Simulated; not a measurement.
# Zr4P2O10, r2SCAN: a self-consistent calculation at fixed positions

Program: an electronic-structure code (development build), plane waves with its own PAW datasets. The cell is a known structure type with other elements put in, then strained and with its atoms displaced. It was generated, and needn't be a real material.

## Input

Lengths are in Å, energies in eV and positions fractional. Keys for the starting density, mixing and convergence are left out.

```yaml
crystal:
  lattice:
    - [5.96591, -0.172965, -0.03828]
    - [1.374343, 6.55914, 0.05681]
    - [-0.225711, -1.371732, 5.181435]
  atoms:
    - { symbol: Zr, position: [0.754439, 0.506629, 0.397957] }
    - { symbol: Zr, position: [0.265067, 0.482448, 0.602603] }
    - { symbol: Zr, position: [0.266575, 0.182802, 0.011161] }
    - { symbol: Zr, position: [0.711278, 0.812546, 0.987344] }
    - { symbol: P, position: [0.759606, 0.274764, 0.831793] }
    - { symbol: P, position: [0.263899, 0.715638, 0.178328] }
    - { symbol: O, position: [0.036153, 0.133114, 0.749592] }
    - { symbol: O, position: [0.967644, 0.852007, 0.239181] }
    - { symbol: O, position: [0.612381, 0.128783, 0.943304] }
    - { symbol: O, position: [0.384789, 0.871719, 0.059222] }
    - { symbol: O, position: [0.599461, 0.320054, 0.57484] }
    - { symbol: O, position: [0.381611, 0.684925, 0.417815] }
    - { symbol: O, position: [0.23883, 0.492199, 0.947149] }
    - { symbol: O, position: [0.741744, 0.502584, 0.055588] }
    - { symbol: O, position: [0.114765, 0.309258, 0.347915] }
    - { symbol: O, position: [0.88734, 0.697707, 0.647139] }
kpoints:
  mp_grid: { grid: [3, 3, 4], shift: [0.5, 0.5, 0.5] }
magnetization:
  spin_polarized: false
scf:
  occupations: { method: methfessel_paxton, width: 0.0281 }
  lower_state_search: "off"
hamiltonian:
  pseudopotentials: { kind: paw }
  xc: r2scan
basis:
  ecutwfc: 500
```

## Result

- Free energy: -23990.3172 eV per cell, -1499.3948 eV per atom (its zero depends on the PAW datasets)
- Energy extrapolated to zero smearing: -23990.3172 eV per cell
- Valence electrons: 118
- k-points at the start of the run: 18
- Spin: not polarised

Electrons near each atom are the smooth valence density's integral over a sphere (radii in Å: Zr 1.40, P 1.39, O 0.95). The spheres may overlap, only waves up to 11 Å⁻¹ are summed, and the values aren't ionic charges.

| Atom | Electrons |
|---|---|
| Zr 1 | 11.03 |
| Zr 2 | 11.04 |
| Zr 3 | 10.72 |
| Zr 4 | 10.62 |
| P 5 | 7.11 |
| P 6 | 7.87 |
| O 7 | 5.77 |
| O 8 | 5.70 |
| O 9 | 5.92 |
| O 10 | 5.98 |
| O 11 | 5.88 |
| O 12 | 6.03 |
| O 13 | 5.98 |
| O 14 | 6.02 |
| O 15 | 5.89 |
| O 16 | 5.84 |

Long-wave Fourier components of the smooth valence density, as its integral over the cell times exp(-iG·r), in electrons:

| h k l | d, Å | Re | Im |
|---|---|---|---|
| 0 1 0 | 6.391 | -18.1 | -0.32 |
| 1 0 0 | 5.875 | -1.39 | -0.87 |
| 0 0 1 | 5.193 | 11.1 | -0.39 |
| 1 1 0 | 4.751 | -7.44 | -0.82 |
| 0 1 -1 | 4.630 | 10.5 | -0.42 |
| 1 -1 0 | 3.996 | 9.22 | 0.27 |
| 1 0 1 | 3.898 | -8.25 | -0.03 |
| 1 0 -1 | 3.884 | -4.99 | 0.34 |
| 1 1 -1 | 3.872 | -2.87 | -1.63 |
| 0 1 1 | 3.616 | 29.9 | 0.99 |
| 1 -1 1 | 3.439 | -5.20 | 2.54 |
| 1 1 1 | 3.227 | -24.6 | -1.39 |
| 0 2 0 | 3.196 | -5.72 | 1.07 |
| 0 2 -1 | 3.084 | -12.7 | -1.42 |

This state isn't known to be the ground state.
